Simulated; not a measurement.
# SiOH4, r2SCAN: a self-consistent calculation at fixed positions

Program: an electronic-structure code (development build), plane waves with its own PAW datasets. The system is an isolated atom, molecule or cluster in a periodic box.

## Input

Lengths are in Å, energies in eV and positions fractional. Keys for the starting density, mixing and convergence are left out.

```yaml
crystal:
  lattice:
    - [13.783498, 0.0, 0.0]
    - [0.0, 13.663425, 0.0]
    - [0.0, 0.0, 13.755122]
  atoms:
    - { symbol: Si, position: [0.467182383, 0.495622566, 0.490247271] }
    - { symbol: O, position: [0.533707656, 0.48561852, 0.591213482] }
    - { symbol: H, position: [0.407944927, 0.58847007, 0.493169683] }
    - { symbol: H, position: [0.522958527, 0.499277116, 0.408786518] }
    - { symbol: H, position: [0.409662768, 0.41152993, 0.488527459] }
    - { symbol: H, position: [0.592055073, 0.52814949, 0.585084033] }
kpoints:
  mp_grid: { grid: [1, 1, 1], shift: [0.0, 0.0, 0.0] }
magnetization:
  spin_polarized: false
scf:
  occupations: { method: fermi_dirac }
  lower_state_search: "off"
hamiltonian:
  pseudopotentials: { kind: paw }
  xc: r2scan
basis:
  ecutwfc: 500
```

## Result

- Free energy: -1271.6140 eV per cell, -211.9357 eV per atom (its zero depends on the PAW datasets)
- Energy extrapolated to zero smearing: -1271.6140 eV per cell
- Valence electrons: 14
- k-points at the start of the run: 1
- Spin: not polarised

Electrons near each atom are the smooth valence density's integral over a sphere (radii in Å: Si 1.40, O 0.95, H 0.66). The spheres may overlap, only waves up to 11 Å⁻¹ are summed, and the values aren't ionic charges.

| Atom | Electrons |
|---|---|
| Si 1 | 4.84 |
| O 2 | 5.92 |
| H 3 | 0.73 |
| H 4 | 0.82 |
| H 5 | 0.79 |
| H 6 | 0.98 |

Long-wave Fourier components of the smooth valence density, as its integral over the cell times exp(-iG·r), in electrons:

| h k l | d, Å | Re | Im |
|---|---|---|---|
| 1 0 0 | 13.784 | -12.9 | 0.02 |
| 0 0 1 | 13.755 | -12.3 | 2.89 |
| 0 1 0 | 13.663 | -13.2 | -0.54 |
| 1 0 1 | 9.736 | 10.4 | -2.50 |
| 1 0 -1 | 9.736 | 12.3 | 2.99 |
| 1 1 0 | 9.704 | 12.3 | 0.32 |
| 1 -1 0 | 9.704 | 12.2 | -0.74 |
| 0 1 1 | 9.694 | 11.8 | -2.39 |
| 0 1 -1 | 9.694 | 11.4 | 3.29 |
| 1 1 1 | 7.929 | -10.1 | 2.25 |
| 1 1 -1 | 7.929 | -11.4 | -3.24 |
| 1 -1 1 | 7.929 | -9.54 | 3.04 |
| 1 -1 -1 | 7.929 | -11.8 | -2.26 |
| 2 0 0 | 6.892 | 10.2 | -0.41 |

This state isn't known to be the ground state.
